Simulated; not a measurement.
# P2Cu3K3, PBE: a self-consistent calculation at fixed positions

Program: an electronic-structure code (development build), plane waves with its own PAW datasets. The cell is strained, with displaced atoms. It was generated, and needn't be a real material.

## Input

Lengths are in Å, energies in eV and positions fractional. Keys for the starting density, mixing and convergence are left out.

```yaml
crystal:
  lattice:
    - [2.830542, 5.043507, -0.11553]
    - [-2.782692, 5.015881, -0.105448]
    - [-0.027659, -3.501306, 6.801693]
  atoms:
    - { symbol: P, position: [0.74059, 0.732677, 0.231083] }
    - { symbol: P, position: [0.216599, 0.304383, 0.743946] }
    - { symbol: Cu, position: [0.525002, 0.535377, 0.046264] }
    - { symbol: Cu, position: [0.993287, 0.470948, 0.031381] }
    - { symbol: Cu, position: [0.502098, 0.019537, 0.030942] }
    - { symbol: K, position: [0.512902, 0.506929, 0.526477] }
    - { symbol: K, position: [0.109507, 0.107322, 0.299058] }
    - { symbol: K, position: [0.903799, 0.930747, 0.744481] }
kpoints:
  mp_grid: { grid: [4, 4, 3], shift: [0.0, 0.5, 0.0] }
magnetization:
  spin_polarized: false
scf:
  occupations: { method: gaussian, width: 0.2542 }
  lower_state_search: "off"
hamiltonian:
  pseudopotentials: { kind: paw }
  xc: pbe
basis:
  ecutwfc: 420
```

## Result

- Free energy: -26001.0243 eV per cell, -3250.1280 eV per atom (its zero depends on the PAW datasets)
- Energy extrapolated to zero smearing: -26001.0243 eV per cell
- Valence electrons: 94
- k-points at the start of the run: 24
- Spin: not polarised

Electrons near each atom are the smooth valence density's integral over a sphere (radii in Å: P 1.39, Cu 1.40, K 1.40). The spheres may overlap, only waves up to 11 Å⁻¹ are summed, and the values aren't ionic charges.

| Atom | Electrons |
|---|---|
| P 1 | 5.51 |
| P 2 | 4.34 |
| Cu 3 | 18.90 |
| Cu 4 | 18.61 |
| Cu 5 | 18.42 |
| K 6 | 7.84 |
| K 7 | 7.90 |
| K 8 | 7.89 |

Long-wave Fourier components of the smooth valence density, as its integral over the cell times exp(-iG·r), in electrons:

| h k l | d, Å | Re | Im |
|---|---|---|---|
| 0 0 1 | 6.723 | 42.4 | -10.4 |
| 1 1 -1 | 4.928 | -9.80 | -10.1 |
| 1 0 0 | 4.754 | -12.0 | 3.72 |
| 0 1 0 | 4.724 | -13.1 | -2.33 |
| 1 0 -1 | 4.465 | -10.7 | -0.52 |
| 0 1 -1 | 4.426 | -10.4 | -3.99 |
| 1 1 0 | 4.421 | -12.6 | -9.35 |
| 1 1 -2 | 3.640 | -9.35 | -10.4 |
| 1 0 1 | 3.480 | -11.7 | 8.66 |
| 0 1 1 | 3.475 | -11.4 | 3.59 |
| 0 0 2 | 3.362 | 31.4 | -19.8 |
| 1 0 -2 | 3.158 | -29.3 | -8.91 |
| 0 1 -2 | 3.138 | -26.5 | -12.6 |
| 1 1 1 | 3.080 | -32.4 | -0.42 |

This state isn't known to be the ground state.
